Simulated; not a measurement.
# CaSe, HSE06: a self-consistent calculation at fixed positions

Program: an electronic-structure code (development build), plane waves with its own PAW datasets. The cell is a known structure type with other elements put in, at an estimated volume. It was generated, and needn't be a real material.

## Input

Lengths are in Å, energies in eV and positions fractional. Keys for the starting density, mixing and convergence are left out.

```yaml
crystal:
  lattice:
    - [0.0, 2.954207, 2.954207]
    - [2.954207, 0.0, 2.954207]
    - [2.954207, 2.954207, 0.0]
  atoms:
    - { symbol: Ca, position: [0.0, 0.0, 0.0] }
    - { symbol: Se, position: [0.5, 0.5, 0.5] }
kpoints:
  mp_grid: { grid: [3, 3, 3], shift: [0, 0, 0] }
magnetization:
  spin_polarized: false
scf:
  occupations: { method: fermi_dirac, width: 0.0233 }
hamiltonian:
  pseudopotentials: { kind: paw }
  xc: hse06
basis:
  ecutwfc: 420
```

## Result

The hybrid ran on the mesh above. Its free energy and density were then corrected to a 5×5×5 mesh, by adding the change that a PBE run showed between the two meshes.

- Free energy: -7292.5473 eV per cell, -3646.2737 eV per atom (its zero depends on the PAW datasets)
- Valence electrons: 26
- k-points at the start of the run: 4
- Spin: not polarised

Electrons near each atom are the smooth valence density's integral over a sphere (radii in Å: Ca 1.40, Se 1.40). The spheres may overlap, only waves up to 11 Å⁻¹ are summed, and the values aren't ionic charges.

| Atom | Electrons |
|---|---|
| Ca 1 | 8.43 |
| Se 2 | 15.15 |

Long-wave Fourier components of the smooth valence density, as its integral over the cell times exp(-iG·r), in electrons:

| h k l | d, Å | Re | Im |
|---|---|---|---|
| 0 1 0 | 3.411 | -5.70 | 0.00 |
| 1 0 0 | 3.411 | -5.70 | 0.00 |
| 0 0 1 | 3.411 | -5.70 | 0.00 |
| 1 1 1 | 3.411 | -5.70 | 0.00 |
| 0 1 1 | 2.954 | 16.4 | 0.00 |
| 1 0 1 | 2.954 | 16.4 | 0.00 |
| 1 1 0 | 2.954 | 16.4 | 0.00 |
| 1 -1 0 | 2.089 | 11.9 | 0.00 |
| 0 1 -1 | 2.089 | 11.9 | 0.00 |
| 1 0 -1 | 2.089 | 11.9 | 0.00 |
| 1 2 1 | 2.089 | 11.9 | 0.00 |
| 2 1 1 | 2.089 | 11.9 | 0.00 |
| 1 1 2 | 2.089 | 11.9 | 0.00 |
| 1 -1 1 | 1.782 | -3.84 | 0.00 |

This state isn't known to be the ground state.
